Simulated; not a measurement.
# Cu2Na2Te2, a composed functional: a self-consistent calculation at fixed positions

Program: an electronic-structure code (development build), plane waves with its own PAW datasets. The cell is strained, with displaced atoms. It was generated, and needn't be a real material.

## Input

Lengths are in Å, energies in eV and positions fractional. Keys for the starting density, mixing and convergence are left out.

```yaml
crystal:
  lattice:
    - [4.412961, 0.131109, 0.035192]
    - [0.131109, 4.393414, 0.052929]
    - [0.057126, 0.085919, 7.439923]
  atoms:
    - { symbol: Cu, position: [0.737095, 0.248934, 0.502841], spin: 1.0 }
    - { symbol: Cu, position: [0.254223, 0.762804, 0.498182], spin: 1.0 }
    - { symbol: Na, position: [0.251521, 0.257607, 0.176495], spin: 0.0 }
    - { symbol: Na, position: [0.738554, 0.74065, 0.82763], spin: 0.0 }
    - { symbol: Te, position: [0.241317, 0.253227, 0.718677], spin: 0.0 }
    - { symbol: Te, position: [0.734792, 0.750375, 0.275644], spin: 0.0 }
kpoints:
  mp_grid: { grid: [2, 3, 1], shift: [0, 0, 0] }
magnetization:
  spin_polarized: true
scf:
  occupations: { method: cold, width: 0.2218 }
hamiltonian:
  pseudopotentials: { kind: paw }
  xc: { preset: r2scan0, exx: 0.215 }
basis:
  ecutwfc: 500
```

## Result

The hybrid ran on the mesh above. Its free energy and density were then corrected to a 4×4×3 mesh, by adding the change that an r2SCAN run showed between the two meshes.

- Free energy: -30229.2428 eV per cell, -5038.2071 eV per atom (its zero depends on the PAW datasets)
- Valence electrons: 88
- k-points at the start of the run: 4
- Spin: collinear, with every site's spin moment under 0.01 μB

Electrons near each atom are the smooth valence density's integral over a sphere (radii in Å: Cu 1.40, Na 1.40, Te 1.40). The spheres may overlap, only waves up to 11 Å⁻¹ are summed, and the values aren't ionic charges.

| Atom | Electrons |
|---|---|
| Cu 1 | 18.37 |
| Cu 2 | 18.38 |
| Na 3 | 8.25 |
| Na 4 | 8.24 |
| Te 5 | 14.19 |
| Te 6 | 14.18 |

Long-wave Fourier components of the smooth valence density, as the integral over the cell of the density times exp(-iG·r), in electrons:

| h k l | d, Å | Re | Im |
|---|---|---|---|
| 0 0 1 | 7.438 | -33.7 | -0.08 |
| 1 0 0 | 4.407 | -2.91 | -0.10 |
| 0 1 0 | 4.387 | 0.44 | -0.05 |
| 0 1 1 | 3.817 | 8.19 | 0.28 |
| 1 0 1 | 3.816 | 10.4 | 1.87 |
| 1 0 -1 | 3.767 | -7.24 | -0.64 |
| 0 1 -1 | 3.741 | -11.4 | 0.93 |
| 0 0 2 | 3.719 | 2.45 | -0.74 |
| 1 1 0 | 3.205 | -3.45 | -2.06 |
| 1 -1 0 | 3.021 | 2.78 | 0.09 |
| 1 1 1 | 2.973 | -31.3 | 0.48 |
| 1 1 -1 | 2.915 | -32.1 | 0.01 |
| 0 1 2 | 2.869 | -15.9 | 0.04 |
| 1 0 2 | 2.863 | -16.8 | -0.72 |

This state isn't known to be the ground state.
